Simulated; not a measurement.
# Li2Ge, a composed functional: a self-consistent calculation at fixed positions

Program: an electronic-structure code (development build), plane waves with its own PAW datasets. The cell is a known structure type with other elements put in, at an estimated volume. It was generated, and needn't be a real material.

## Input

Lengths are in Å, energies in eV and positions fractional. Keys for the starting density, mixing and convergence are left out.

```yaml
crystal:
  lattice:
    - [0.0, 2.934638, 2.934638]
    - [2.934638, 0.0, 2.934638]
    - [2.934638, 2.934638, 0.0]
  atoms:
    - { symbol: Li, position: [0.25, 0.25, 0.25] }
    - { symbol: Li, position: [0.75, 0.75, 0.75] }
    - { symbol: Ge, position: [0.0, 0.0, 0.0] }
kpoints:
  mp_grid: { grid: [5, 5, 5], shift: [0.0, 0.0, 0.0] }
magnetization:
  spin_polarized: false
scf:
  occupations: { method: methfessel_paxton, width: 0.1131 }
  lower_state_search: "off"
hamiltonian:
  pseudopotentials: { kind: paw }
  xc: { exchange: { rpw86: 0.59, pbe: 0.41 }, correlation: pbe }
basis:
  ecutwfc: 420
```

## Result

- Free energy: -4724.4702 eV per cell, -1574.8234 eV per atom (its zero depends on the PAW datasets)
- Energy extrapolated to zero smearing: -4724.4683 eV per cell
- Valence electrons: 20
- k-points at the start of the run: 10
- Spin: not polarised

Electrons near each atom are the smooth valence density's integral over a sphere (radii in Å: Li 1.40, Ge 1.40). The spheres may overlap, only waves up to 11 Å⁻¹ are summed, and the values aren't ionic charges.

| Atom | Electrons |
|---|---|
| Li 1 | 3.02 |
| Li 2 | 3.02 |
| Ge 3 | 12.88 |

Long-wave Fourier components of the smooth valence density, as its integral over the cell times exp(-iG·r), in electrons:

| h k l | d, Å | Re | Im |
|---|---|---|---|
| 0 0 1 | 3.389 | 10.3 | 0.00 |
| 0 1 0 | 3.389 | 10.3 | 0.00 |
| 1 0 0 | 3.389 | 10.3 | 0.00 |
| 1 1 1 | 3.389 | 10.3 | 0.00 |
| 0 1 1 | 2.935 | 5.88 | 0.00 |
| 1 0 1 | 2.935 | 5.88 | 0.00 |
| 1 1 0 | 2.935 | 5.88 | 0.00 |
| 0 1 -1 | 2.075 | 10.5 | 0.00 |
| 1 0 -1 | 2.075 | 10.5 | 0.00 |
| 1 1 2 | 2.075 | 10.5 | 0.00 |
| 1 2 1 | 2.075 | 10.5 | 0.00 |
| 1 -1 0 | 2.075 | 10.5 | 0.00 |
| 2 1 1 | 2.075 | 10.5 | 0.00 |
| 0 1 2 | 1.770 | 6.54 | 0.00 |

This state isn't known to be the ground state.
